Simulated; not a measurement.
# PdHf2, r2SCAN: a self-consistent calculation at fixed positions

Program: an electronic-structure code (development build), plane waves with its own PAW datasets. The cell is disordered. It was generated, and needn't be a real material.

## Input

Lengths are in Å, energies in eV and positions fractional. Keys for the starting density, mixing and convergence are left out.

```yaml
crystal:
  lattice:
    - [3.961203, 0.145021, -0.58063]
    - [0.106991, 3.802807, 0.509876]
    - [-0.170352, -0.121472, 4.049442]
  atoms:
    - { symbol: Pd, position: [0.327092, 0.258199, 0.450175] }
    - { symbol: Hf, position: [0.708468, 0.760484, 0.286279] }
    - { symbol: Hf, position: [0.917288, 0.283027, 0.865011] }
kpoints:
  mp_grid: { grid: [5, 5, 5], shift: [0.0, 0.5, 0.5] }
magnetization:
  spin_polarized: false
scf:
  occupations: { method: gaussian, width: 0.0979 }
  lower_state_search: "off"
hamiltonian:
  pseudopotentials: { kind: paw }
  xc: r2scan
basis:
  ecutwfc: 500
```

## Result

- Free energy: -38450.9046 eV per cell, -12816.9682 eV per atom (its zero depends on the PAW datasets)
- Energy extrapolated to zero smearing: -38450.8953 eV per cell
- Valence electrons: 70
- k-points at the start of the run: 63
- Spin: not polarised

Electrons near each atom are the smooth valence density's integral over a sphere (radii in Å: Pd 1.40, Hf 1.40). The spheres may overlap, only waves up to 11 Å⁻¹ are summed, and the values aren't ionic charges.

| Atom | Electrons |
|---|---|
| Pd 1 | 17.70 |
| Hf 2 | 24.13 |
| Hf 3 | 24.23 |

Long-wave Fourier components of the smooth valence density, as its integral over the cell times exp(-iG·r), in electrons:

| h k l | d, Å | Re | Im |
|---|---|---|---|
| 0 0 1 | 3.958 | -4.45 | -8.78 |
| 1 0 0 | 3.927 | 5.89 | 17.3 |
| 0 1 0 | 3.810 | -3.50 | -13.2 |
| 1 0 -1 | 3.103 | 9.73 | -5.70 |
| 0 1 1 | 2.913 | 23.5 | -7.60 |
| 1 1 0 | 2.828 | -20.7 | -13.4 |
| 1 -1 0 | 2.650 | 13.9 | 12.6 |
| 0 1 -1 | 2.603 | -25.3 | -0.69 |
| 1 0 1 | 2.552 | 20.3 | 25.5 |
| 1 -1 -1 | 2.451 | -13.0 | 34.0 |
| 1 1 -1 | 2.364 | 4.58 | -32.3 |
| 1 1 1 | 2.242 | 21.5 | 6.45 |
| 1 -1 1 | 2.017 | -18.4 | -11.4 |
| 0 0 2 | 1.979 | -6.52 | 21.4 |

This state isn't known to be the ground state.
